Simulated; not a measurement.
# Fe2Cl2O2, a composed functional +U: a self-consistent calculation at fixed positions

Program: an electronic-structure code (development build), plane waves with its own PAW datasets. The cell is strained, with displaced atoms. It was generated, and needn't be a real material.

## Input

Lengths are in Å, energies in eV and positions fractional. Keys for the starting density, mixing and convergence are left out.

```yaml
crystal:
  lattice:
    - [3.679457, 0.059718, -0.010768]
    - [0.125077, 7.90396, 0.020097]
    - [-0.009406, 0.008382, 3.247871]
  atoms:
    - { symbol: Fe, position: [0.255414, 0.115138, 0.778181] }
    - { symbol: Fe, position: [0.744746, 0.881367, 0.236723] }
    - { symbol: Cl, position: [0.2391, 0.330243, 0.241766] }
    - { symbol: Cl, position: [0.752236, 0.671074, 0.740839] }
    - { symbol: O, position: [0.26103, 0.951838, 0.248119] }
    - { symbol: O, position: [0.744727, 0.057347, 0.74612] }
kpoints:
  mp_grid: { grid: [5, 3, 6], shift: [0.0, 0.0, 0.0] }
magnetization:
  spin_polarized: false
scf:
  occupations: { method: fermi_dirac }
  lower_state_search: "off"
hamiltonian:
  pseudopotentials: { kind: paw }
  xc: { exchange: pbe, correlation: vwn5 }
  hubbard:
    projectors: all-electron-ortho-atomic
    sites: [{ species: Fe, l: d, u_eff: 5.86 }]
basis:
  ecutwfc: 420
```

## Result

- Free energy: -12355.7380 eV per cell, -2059.2897 eV per atom (its zero depends on the PAW datasets)
- Energy extrapolated to zero smearing: -12355.6516 eV per cell
- Valence electrons: 58
- k-points at the start of the run: 46
- Spin: not polarised

Electrons near each atom are the smooth valence density's integral over a sphere (radii in Å: Fe 1.40, Cl 1.28, O 0.95). The spheres may overlap, only waves up to 11 Å⁻¹ are summed, and the values aren't ionic charges.

| Atom | Electrons |
|---|---|
| Fe 1 | 16.14 |
| Fe 2 | 16.00 |
| Cl 3 | 6.21 |
| Cl 4 | 6.22 |
| O 5 | 5.72 |
| O 6 | 5.71 |

Eigenvalues of the Hubbard occupation matrices (for one spin):

- Fe 1 3d: 0.23 0.26 0.74 0.98 0.99
- Fe 2 3d: 0.21 0.24 0.79 0.99 0.99

Long-wave Fourier components of the smooth valence density, as its integral over the cell times exp(-iG·r), in electrons:

| h k l | d, Å | Re | Im |
|---|---|---|---|
| 0 1 0 | 7.901 | 27.1 | -0.05 |
| 0 2 0 | 3.950 | 5.48 | -0.36 |
| 1 0 0 | 3.678 | -1.00 | 0.03 |
| 1 1 0 | 3.376 | -21.3 | -0.46 |
| 1 -1 0 | 3.294 | 18.5 | 0.01 |
| 0 0 1 | 3.248 | 3.00 | -0.16 |
| 0 1 1 | 3.010 | 13.9 | -0.99 |
| 0 1 -1 | 2.998 | -9.60 | -0.96 |
| 1 2 0 | 2.736 | -11.7 | -0.75 |
| 1 -2 0 | 2.650 | 10.6 | -0.86 |
| 0 3 0 | 2.634 | -2.34 | -0.87 |
| 0 2 1 | 2.515 | 29.4 | -0.50 |
| 0 2 -1 | 2.502 | -28.7 | -0.71 |
| 1 0 -1 | 2.442 | -7.31 | -1.36 |

This state isn't known to be the ground state.
